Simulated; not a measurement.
# Co2Cl4, PBEsol +U: a self-consistent calculation at fixed positions

Program: an electronic-structure code (development build), plane waves with its own PAW datasets. The cell matches entry 9009126 of the Crystallography Open Database, at 1.018 times its volume per atom.

## Input

Lengths are in Å, energies in eV and positions fractional. Keys for the starting density, mixing and convergence are left out.

```yaml
crystal:
  lattice:
    - [1.78275214, 1.02926772, 5.8452539]
    - [-1.78275214, 1.02926772, 5.8452539]
    - [0.0, -4.117091, 11.6905078]
  atoms:
    - { symbol: Co, position: [0.0, 0.0, 0.0], spin: 3, spin_axis: [0.0, -0.33218, 0.94322] }
    - { symbol: Co, position: [0.0, 0.0, 0.5], spin: 3, spin_axis: [0.0, -0.33218, 0.94322] }
    - { symbol: Cl, position: [0.25, 0.25, 0.125] }
    - { symbol: Cl, position: [0.25, 0.25, 0.625] }
    - { symbol: Cl, position: [0.75, 0.75, 0.375] }
    - { symbol: Cl, position: [0.75, 0.75, 0.875] }
kpoints:
  mp_grid: { grid: [6, 6, 3], shift: [0.5, 0.5, 0.5] }
magnetization:
  noncollinear: true
  spin_orbit: false
scf:
  occupations: { method: gaussian, width: 0.019 }
hamiltonian:
  pseudopotentials: { kind: paw }
  xc: pbesol
  hubbard:
    projectors: all-electron-ortho-atomic
    sites: [{ species: Co, l: d, u_eff: 4.5 }]
basis:
  ecutwfc: 420
```

## Result

- Free energy: -14430.0488 eV per cell, -2405.0081 eV per atom (its zero depends on the PAW datasets)
- Energy extrapolated to zero smearing: -14430.0488 eV per cell
- Valence electrons: 62
- k-points at the start of the run: 33
- Spin: spinor wavefunctions
- Total spin moment of the cell: about (0.0, -2.0, 5.7) μB

Electrons near each atom are the smooth valence density's integral over a sphere (radii in Å: Co 1.39, Cl 1.28). The spheres may overlap, only waves up to 11 Å⁻¹ are summed, and the values aren't ionic charges. The spin moments are the program's own, under a smooth weight round each atom that overlaps its neighbours', so an atom can show some of a neighbour's spin and they needn't add up to the total.

| Atom | Electrons | Spin moment (x, y, z), μB |
|---|---|---|
| Co 1 | 15.91 | 0.00, -0.86, 2.44 |
| Co 2 | 15.91 | 0.00, -0.86, 2.44 |
| Cl 3 | 6.20 | 0.00, -0.04, 0.11 |
| Cl 4 | 6.20 | 0.00, -0.04, 0.11 |
| Cl 5 | 6.20 | 0.00, -0.04, 0.11 |
| Cl 6 | 6.20 | 0.00, -0.04, 0.11 |

Eigenvalues of the Hubbard occupation matrices (spin and orbital together):

- Co 1 3d: 0.03 0.14 0.14 0.99 0.99 1.00 1.00 1.00 1.00 1.00
- Co 2 3d: 0.03 0.14 0.14 0.99 0.99 1.00 1.00 1.00 1.00 1.00

Long-wave Fourier components of the smooth valence density, as its integral over the cell times exp(-iG·r), in electrons:

| h k l | d, Å | Re | Im |
|---|---|---|---|
| 1 1 2 | 5.845 | 30.6 | 0.00 |
| 0 1 0 | 3.041 | 24.8 | 0.00 |
| 1 0 0 | 3.041 | 24.8 | 0.00 |
| 0 0 2 | 3.041 | 24.8 | 0.00 |
| 2 2 4 | 2.923 | 11.1 | 0.00 |
| 0 1 2 | 2.913 | 11.0 | 0.00 |
| 1 0 2 | 2.913 | 11.0 | 0.00 |
| 1 1 0 | 2.913 | 11.0 | 0.00 |
| 1 2 2 | 2.525 | 32.9 | 0.00 |
| 2 1 2 | 2.525 | 32.9 | 0.00 |
| 1 1 4 | 2.525 | 32.9 | 0.00 |
| 1 2 4 | 2.318 | 21.2 | 0.00 |
| 2 1 4 | 2.318 | 21.2 | 0.00 |
| 2 2 2 | 2.318 | 21.2 | 0.00 |

This state isn't known to be the ground state.
